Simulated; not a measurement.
# Sr4Si6Ag2, a composed functional: a self-consistent calculation at fixed positions

Program: an electronic-structure code (development build), plane waves with its own PAW datasets. The cell is a known structure type with other elements put in, then strained and with its atoms displaced. It was generated, and needn't be a real material.

## Input

Lengths are in Å, energies in eV and positions fractional. Keys for the starting density, mixing and convergence are left out.

```yaml
crystal:
  lattice:
    - [-4.201038, 7.242196, 0.122458]
    - [4.15024, 0.044221, 4.266915]
    - [4.341812, 7.323534, -0.110633]
  atoms:
    - { symbol: Sr, position: [0.268075, 0.493568, 0.713965] }
    - { symbol: Sr, position: [0.740504, 0.485859, 0.269426] }
    - { symbol: Sr, position: [0.264517, 0.523283, 0.248859] }
    - { symbol: Sr, position: [0.770682, 0.531202, 0.744994] }
    - { symbol: Si, position: [0.852952, 0.02688, 0.307584] }
    - { symbol: Si, position: [0.182996, 0.048005, 0.687771] }
    - { symbol: Si, position: [0.663583, 0.024094, 0.153754] }
    - { symbol: Si, position: [0.324546, 0.999718, 0.843662] }
    - { symbol: Si, position: [0.152547, 0.021487, 0.133234] }
    - { symbol: Si, position: [0.853371, 0.024894, 0.822595] }
    - { symbol: Ag, position: [0.659988, 0.018292, 0.661813] }
    - { symbol: Ag, position: [0.330444, 0.951966, 0.329682] }
kpoints:
  mp_grid: { grid: [3, 4, 3], shift: [0.0, 0.5, 0.5] }
magnetization:
  spin_polarized: false
scf:
  occupations: { method: fermi_dirac }
  lower_state_search: "off"
hamiltonian:
  pseudopotentials: { kind: paw }
  xc: { exchange: slater, correlation: lda }
basis:
  ecutwfc: 420
```

## Result

- Free energy: -32349.6271 eV per cell, -2695.8023 eV per atom (its zero depends on the PAW datasets)
- Energy extrapolated to zero smearing: -32349.5795 eV per cell
- Valence electrons: 102
- k-points at the start of the run: 18
- Spin: not polarised

Electrons near each atom are the smooth valence density's integral over a sphere (radii in Å: Sr 1.40, Si 1.40, Ag 1.40). The spheres may overlap, only waves up to 11 Å⁻¹ are summed, and the values aren't ionic charges.

| Atom | Electrons |
|---|---|
| Sr 1 | 8.22 |
| Sr 2 | 8.12 |
| Sr 3 | 8.10 |
| Sr 4 | 8.07 |
| Si 5 | 3.42 |
| Si 6 | 3.57 |
| Si 7 | 3.59 |
| Si 8 | 3.70 |
| Si 9 | 3.54 |
| Si 10 | 3.40 |
| Ag 11 | 18.26 |
| Ag 12 | 18.32 |

Long-wave Fourier components of the smooth valence density, as its integral over the cell times exp(-iG·r), in electrons:

| h k l | d, Å | Re | Im |
|---|---|---|---|
| 1 0 1 | 7.282 | -12.3 | 0.52 |
| 0 0 1 | 5.798 | -15.5 | -0.12 |
| 1 0 0 | 5.745 | -14.7 | -1.07 |
| 0 1 1 | 5.537 | -3.95 | -0.82 |
| 1 -1 0 | 5.479 | -18.2 | 1.82 |
| 0 1 0 | 4.378 | 17.2 | 2.19 |
| 1 -1 -1 | 4.266 | 25.1 | -6.06 |
| 1 0 2 | 3.865 | 22.7 | 1.77 |
| 2 0 1 | 3.819 | 25.1 | 1.06 |
| 1 1 2 | 3.789 | 28.0 | 6.02 |
| 1 1 1 | 3.756 | -16.3 | -7.78 |
| 1 -1 1 | 3.748 | -6.41 | 1.83 |
| 2 -1 1 | 3.734 | 24.5 | -1.53 |
| 0 1 2 | 3.712 | -2.29 | -2.02 |

This state isn't known to be the ground state.
